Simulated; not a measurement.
# Li2Lu4Se8, r2SCAN: a self-consistent calculation at fixed positions

Program: an electronic-structure code (development build), plane waves with its own PAW datasets. The cell is a known structure type with other elements put in, at an estimated volume. It was generated, and needn't be a real material.

## Input

Lengths are in Å, energies in eV and positions fractional. Keys for the starting density, mixing and convergence are left out.

```yaml
crystal:
  lattice:
    - [0.0, 5.739296, 5.739296]
    - [5.739296, 0.0, 5.739296]
    - [5.739296, 5.739296, 0.0]
  atoms:
    - { symbol: Li, position: [0.0, 0.0, 0.0] }
    - { symbol: Li, position: [0.25, 0.25, 0.25] }
    - { symbol: Lu, position: [0.625, 0.625, 0.625] }
    - { symbol: Lu, position: [0.125, 0.625, 0.625] }
    - { symbol: Lu, position: [0.625, 0.625, 0.125] }
    - { symbol: Lu, position: [0.625, 0.125, 0.625] }
    - { symbol: Se, position: [0.373, 0.373, 0.373] }
    - { symbol: Se, position: [0.369, 0.877, 0.877] }
    - { symbol: Se, position: [0.373, 0.373, 0.881] }
    - { symbol: Se, position: [0.877, 0.369, 0.877] }
    - { symbol: Se, position: [0.881, 0.373, 0.373] }
    - { symbol: Se, position: [0.877, 0.877, 0.877] }
    - { symbol: Se, position: [0.373, 0.881, 0.373] }
    - { symbol: Se, position: [0.877, 0.877, 0.369] }
kpoints:
  mp_grid: { grid: [3, 3, 3], shift: [0.0, 0.0, 0.0] }
magnetization:
  spin_polarized: false
scf:
  occupations: { method: fermi_dirac, width: 0.014 }
  lower_state_search: "off"
hamiltonian:
  pseudopotentials: { kind: paw }
  xc: r2scan
total_charge: -1
basis:
  ecutwfc: 500
```

## Result

- Free energy: -103226.5766 eV per cell, -7373.3269 eV per atom (its zero depends on the PAW datasets)
- Energy extrapolated to zero smearing: -103226.5713 eV per cell
- Valence electrons: 235
- k-points at the start of the run: 4
- Spin: not polarised

Electrons near each atom are the smooth valence density's integral over a sphere (radii in Å: Li 1.40, Lu 1.40, Se 1.40). The spheres may overlap, only waves up to 11 Å⁻¹ are summed, and the values aren't ionic charges.

| Atom | Electrons |
|---|---|
| Li 1 | 2.91 |
| Li 2 | 2.91 |
| Lu 3 | 22.69 |
| Lu 4 | 22.69 |
| Lu 5 | 22.69 |
| Lu 6 | 22.69 |
| Se 7 | 15.11 |
| Se 8 | 15.11 |
| Se 9 | 15.11 |
| Se 10 | 15.11 |
| Se 11 | 15.11 |
| Se 12 | 15.11 |
| Se 13 | 15.11 |
| Se 14 | 15.11 |

Long-wave Fourier components of the smooth valence density, as its integral over the cell times exp(-iG·r), in electrons:

| h k l | d, Å | Re | Im |
|---|---|---|---|
| 0 1 0 | 6.627 | -27.8 | 27.8 |
| 1 0 0 | 6.627 | -27.8 | 27.8 |
| 0 0 1 | 6.627 | -27.8 | 27.8 |
| 1 1 1 | 6.627 | -27.8 | -27.8 |
| 0 1 -1 | 4.058 | 4.25 | 0.00 |
| 1 0 -1 | 4.058 | 4.25 | 0.00 |
| 1 1 2 | 4.058 | 4.25 | 0.00 |
| 1 2 1 | 4.058 | 4.25 | 0.00 |
| 1 -1 0 | 4.058 | 4.25 | 0.00 |
| 2 1 1 | 4.058 | 4.25 | 0.00 |
| 0 1 2 | 3.461 | 28.4 | 28.4 |
| 0 2 1 | 3.461 | 28.4 | 28.4 |
| 1 0 2 | 3.461 | 28.4 | 28.4 |
| 1 1 -1 | 3.461 | 28.4 | -28.4 |

This state isn't known to be the ground state.
